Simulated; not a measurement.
# Sb2O8Ni4N, PBE: a self-consistent calculation at fixed positions

Program: an electronic-structure code (development build), plane waves with its own PAW datasets. The cell is a crystal's, with a point defect. It was generated, and needn't be a real material.

## Input

Lengths are in Å, energies in eV and positions fractional. Keys for the starting density, mixing and convergence are left out.

```yaml
crystal:
  lattice:
    - [0.00446, 4.307763, 4.338606]
    - [4.329267, -0.008193, 4.351259]
    - [4.327222, 4.318371, -0.006148]
  atoms:
    - { symbol: Sb, position: [0.007452, 0.990514, 0.997952] }
    - { symbol: Sb, position: [0.24547, 0.246194, 0.244818] }
    - { symbol: O, position: [0.372197, 0.378715, 0.366967] }
    - { symbol: O, position: [0.38218, 0.876599, 0.8669] }
    - { symbol: O, position: [0.399857, 0.349365, 0.879158] }
    - { symbol: O, position: [0.866553, 0.38469, 0.875828] }
    - { symbol: O, position: [0.883213, 0.377022, 0.364234] }
    - { symbol: O, position: [0.860781, 0.875616, 0.883159] }
    - { symbol: O, position: [0.364238, 0.875581, 0.376561] }
    - { symbol: O, position: [0.876697, 0.865615, 0.384839] }
    - { symbol: Ni, position: [0.631416, 0.63027, 0.623639], spin: 2.0 }
    - { symbol: Ni, position: [0.123878, 0.623291, 0.635899], spin: 2.0 }
    - { symbol: Ni, position: [0.628426, 0.618171, 0.132502], spin: 2.0 }
    - { symbol: Ni, position: [0.62743, 0.1117, 0.627661], spin: 2.0 }
    - { symbol: "N", position: [0.200221, 0.636664, 0.936687] }
kpoints:
  mp_grid: { grid: [4, 4, 4], shift: [0.5, 0.5, 0.0] }
magnetization:
  spin_polarized: true
scf:
  occupations: { method: fermi_dirac, width: 0.0298 }
hamiltonian:
  pseudopotentials: { kind: paw }
  xc: pbe
total_charge: 1
basis:
  ecutwfc: 420
```

## Result

- Free energy: -41245.7780 eV per cell, -2749.7185 eV per atom (its zero depends on the PAW datasets)
- Energy extrapolated to zero smearing: -41245.7708 eV per cell
- Valence electrons: 154
- k-points at the start of the run: 32
- Spin: collinear
- Total spin moment of the cell: about 6.1 μB

Electrons near each atom are the smooth valence density's integral over a sphere (radii in Å: Sb 1.40, O 0.95, Ni 1.38, N 1.02). The spheres may overlap, only waves up to 11 Å⁻¹ are summed, and the values aren't ionic charges. The spin moments are the program's own, from other spheres that don't overlap.

| Atom | Electrons | Spin moment, μB |
|---|---|---|
| Sb 1 | 14.07 | -0.01 |
| Sb 2 | 14.43 | 0.00 |
| O 3 | 5.69 | 0.12 |
| O 4 | 5.74 | 0.05 |
| O 5 | 5.78 | -0.04 |
| O 6 | 5.67 | 0.13 |
| O 7 | 5.77 | 0.10 |
| O 8 | 5.73 | 0.06 |
| O 9 | 5.73 | 0.11 |
| O 10 | 5.70 | 0.12 |
| Ni 11 | 17.32 | 1.44 |
| Ni 12 | 17.35 | 1.37 |
| Ni 13 | 17.30 | 1.51 |
| Ni 14 | 17.36 | 1.28 |
| N 15 | 4.88 | -0.23 |

Long-wave Fourier components of the smooth valence density, as its integral over the cell times exp(-iG·r), in electrons:

| h k l | d, Å | Re | Im |
|---|---|---|---|
| 0 1 0 | 5.009 | -12.5 | 15.5 |
| 0 0 1 | 5.006 | -5.89 | 12.5 |
| 1 1 1 | 4.996 | -10.8 | -6.99 |
| 1 0 0 | 4.990 | -8.82 | 7.88 |
| 1 1 0 | 4.348 | -1.02 | 3.08 |
| 0 1 1 | 4.326 | -6.00 | 2.18 |
| 1 0 1 | 4.317 | 1.38 | -4.11 |
| 0 1 -1 | 3.070 | 16.8 | -0.53 |
| 1 2 1 | 3.069 | 14.7 | -0.29 |
| 1 0 -1 | 3.064 | 17.5 | -3.50 |
| 2 1 1 | 3.057 | 20.9 | 2.70 |
| 1 1 2 | 3.057 | 16.9 | 6.06 |
| 1 -1 0 | 3.055 | 14.0 | -0.82 |
| 1 2 0 | 2.623 | 21.6 | 26.6 |

This state isn't known to be the ground state.
